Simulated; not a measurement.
# Cd3Y, PBE: a self-consistent calculation at fixed positions

Program: an electronic-structure code (development build), plane waves with its own PAW datasets. The cell is a known structure type with other elements put in, then strained and with its atoms displaced. It was generated, and needn't be a real material.

## Input

Lengths are in Å, energies in eV and positions fractional. Keys for the starting density, mixing and convergence are left out.

```yaml
crystal:
  lattice:
    - [4.39439, -0.021218, -0.015103]
    - [-0.021218, 4.4139, -0.001149]
    - [-0.015103, -0.001149, 4.414333]
  atoms:
    - { symbol: Cd, position: [0.000944, 0.469673, 0.486636] }
    - { symbol: Cd, position: [0.510375, 0.024651, 0.47931] }
    - { symbol: Cd, position: [0.521379, 0.468698, 0.98405] }
    - { symbol: "Y", position: [0.987966, 0.975297, 0.030773] }
kpoints:
  mp_grid: { grid: [4, 4, 4], shift: [0.5, 0.5, 0.0] }
magnetization:
  spin_polarized: false
scf:
  occupations: { method: fermi_dirac }
  lower_state_search: "off"
hamiltonian:
  pseudopotentials: { kind: paw }
  xc: pbe
basis:
  ecutwfc: 420
```

## Result

- Free energy: -28612.5623 eV per cell, -7153.1406 eV per atom (its zero depends on the PAW datasets)
- Energy extrapolated to zero smearing: -28612.5158 eV per cell
- Valence electrons: 71
- k-points at the start of the run: 32
- Spin: not polarised

Electrons near each atom are the smooth valence density's integral over a sphere (radii in Å: Cd 1.40, Y 1.40). The spheres may overlap, only waves up to 11 Å⁻¹ are summed, and the values aren't ionic charges.

| Atom | Electrons |
|---|---|
| Cd 1 | 18.88 |
| Cd 2 | 18.89 |
| Cd 3 | 18.88 |
| Y 4 | 8.97 |

Long-wave Fourier components of the smooth valence density, as the integral over the cell of the density times exp(-iG·r), in electrons:

| h k l | d, Å | Re | Im |
|---|---|---|---|
| 0 0 1 | 4.414 | -8.94 | -3.32 |
| 0 1 0 | 4.414 | -8.60 | -7.68 |
| 1 0 0 | 4.394 | -8.76 | 3.74 |
| 1 -1 0 | 3.129 | -8.83 | -3.44 |
| 1 0 -1 | 3.125 | -8.41 | 3.24 |
| 0 1 -1 | 3.122 | -8.16 | 5.88 |
| 0 1 1 | 3.120 | -8.29 | -0.18 |
| 1 0 1 | 3.104 | -8.38 | -0.34 |
| 1 1 0 | 3.099 | -7.96 | 2.56 |
| 1 -1 -1 | 2.558 | 38.3 | -8.29 |
| 1 -1 1 | 2.547 | 38.9 | -2.59 |
| 1 1 -1 | 2.543 | 38.5 | -1.61 |
| 1 1 1 | 2.530 | 38.8 | 4.14 |
| 0 0 2 | 2.207 | 33.4 | 5.12 |

This state isn't known to be the ground state.
